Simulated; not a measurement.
# Co5Yb, a composed functional: a self-consistent calculation at fixed positions

Program: an electronic-structure code (development build), plane waves with its own PAW datasets. The cell is a known structure type with other elements put in, at an estimated volume. It was generated, and needn't be a real material.

## Input

Lengths are in Å, energies in eV and positions fractional. Keys for the starting density, mixing and convergence are left out.

```yaml
crystal:
  lattice:
    - [4.841977, 0.0, 0.0]
    - [-2.420988, 4.193279, 0.0]
    - [0.0, 0.0, 3.894082]
  atoms:
    - { symbol: Co, position: [0.5, 0.0, 0.5] }
    - { symbol: Co, position: [0.5, 0.5, 0.5] }
    - { symbol: Co, position: [0.0, 0.5, 0.5] }
    - { symbol: Co, position: [0.3333, 0.6667, 0.0] }
    - { symbol: Co, position: [0.6666, 0.3333, 0.0] }
    - { symbol: Yb, position: [0.0, 0.0, 0.0] }
kpoints:
  mp_grid: { grid: [4, 4, 5], shift: [0.0, 0.0, 0.5] }
magnetization:
  spin_polarized: false
scf:
  occupations: { method: fermi_dirac }
  lower_state_search: standard
hamiltonian:
  pseudopotentials: { kind: paw }
  xc: { exchange: r2scan, correlation: pbe }
basis:
  ecutwfc: 500
```

## Result

- Free energy: -39455.9262 eV per cell, -6575.9877 eV per atom (its zero depends on the PAW datasets)
- Energy extrapolated to zero smearing: -39455.6691 eV per cell
- Valence electrons: 109
- k-points at the start of the run: 21
- Spin: not polarised

Electrons near each atom are the smooth valence density's integral over a sphere (radii in Å: Co 1.39, Yb 1.40). The spheres may overlap, only waves up to 11 Å⁻¹ are summed, and the values aren't ionic charges.

| Atom | Electrons |
|---|---|
| Co 1 | 17.05 |
| Co 2 | 17.06 |
| Co 3 | 17.06 |
| Co 4 | 17.03 |
| Co 5 | 17.03 |
| Yb 6 | 22.14 |

Long-wave Fourier components of the smooth valence density, as its integral over the cell times exp(-iG·r), in electrons:

| h k l | d, Å | Re | Im |
|---|---|---|---|
| 0 1 0 | 4.193 | -9.59 | 0.00 |
| 1 -1 0 | 4.193 | -9.59 | 0.00 |
| 1 0 0 | 4.193 | -9.59 | 0.00 |
| 0 0 1 | 3.894 | 4.68 | 0.00 |
| 0 1 1 | 2.853 | 15.9 | 0.00 |
| 0 1 -1 | 2.853 | 15.9 | 0.00 |
| 1 0 1 | 2.853 | 15.9 | 0.00 |
| 1 0 -1 | 2.853 | 15.9 | 0.00 |
| 1 -1 1 | 2.853 | 15.9 | 0.00 |
| 1 -1 -1 | 2.853 | 15.9 | 0.00 |
| 1 -2 0 | 2.421 | 25.1 | 0.01 |
| 1 1 0 | 2.421 | 25.1 | 0.01 |
| 2 -1 0 | 2.421 | 25.1 | 0.01 |
| 0 2 0 | 2.097 | 32.2 | 0.00 |

This state isn't known to be the ground state.
